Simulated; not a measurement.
# Ba2Br2F2, PBEsol: a self-consistent calculation at fixed positions

Program: an electronic-structure code (development build), plane waves with its own PAW datasets. The cell is a known structure type with other elements put in, then strained and with its atoms displaced. It was generated, and needn't be a real material.

## Input

Lengths are in Å, energies in eV and positions fractional. Keys for the starting density, mixing and convergence are left out.

```yaml
crystal:
  lattice:
    - [4.434461, -0.043594, 0.008582]
    - [-0.043594, 4.226016, -0.077562]
    - [0.014682, -0.132693, 7.802368]
  atoms:
    - { symbol: Ba, position: [0.253225, 0.25748, 0.165095] }
    - { symbol: Ba, position: [0.763756, 0.766296, 0.82861] }
    - { symbol: Br, position: [0.247015, 0.254115, 0.649738] }
    - { symbol: Br, position: [0.749266, 0.728996, 0.347717] }
    - { symbol: F, position: [0.731328, 0.256306, 0.003396] }
    - { symbol: F, position: [0.254763, 0.741856, 0.001559] }
kpoints:
  mp_grid: { grid: [4, 4, 3], shift: [0.0, 0.0, 0.5] }
magnetization:
  spin_polarized: false
scf:
  occupations: { method: fermi_dirac }
  lower_state_search: "off"
hamiltonian:
  pseudopotentials: { kind: paw }
  xc: pbesol
basis:
  ecutwfc: 420
```

## Result

- Free energy: -18811.8615 eV per cell, -3135.3102 eV per atom (its zero depends on the PAW datasets)
- Energy extrapolated to zero smearing: -18811.8615 eV per cell
- Valence electrons: 48
- k-points at the start of the run: 26
- Spin: not polarised

Electrons near each atom are the smooth valence density's integral over a sphere (radii in Å: Ba 1.40, Br 1.40, F 0.96). The spheres may overlap, only waves up to 11 Å⁻¹ are summed, and the values aren't ionic charges.

| Atom | Electrons |
|---|---|
| Ba 1 | 7.42 |
| Ba 2 | 7.39 |
| Br 3 | 6.09 |
| Br 4 | 6.10 |
| F 5 | 6.73 |
| F 6 | 6.73 |

Long-wave Fourier components of the smooth valence density, as its integral over the cell times exp(-iG·r), in electrons:

| h k l | d, Å | Re | Im |
|---|---|---|---|
| 0 0 1 | 7.799 | 14.4 | -0.13 |
| 1 0 0 | 4.434 | -0.48 | -0.07 |
| 0 1 0 | 4.223 | -1.00 | -0.07 |
| 0 0 2 | 3.899 | 4.25 | -0.64 |
| 1 0 1 | 3.860 | -2.57 | 0.38 |
| 1 0 -1 | 3.849 | 0.99 | -0.74 |
| 0 1 -1 | 3.770 | 1.84 | -1.12 |
| 0 1 1 | 3.660 | -1.90 | 0.85 |
| 1 -1 0 | 3.089 | 2.19 | -0.52 |
| 1 1 0 | 3.028 | -1.69 | 1.05 |
| 1 0 2 | 2.933 | -11.7 | -0.07 |
| 1 0 -2 | 2.923 | 9.76 | -0.59 |
| 0 1 -2 | 2.917 | 10.4 | -0.43 |
| 1 -1 1 | 2.900 | -11.0 | 0.00 |

This state isn't known to be the ground state.
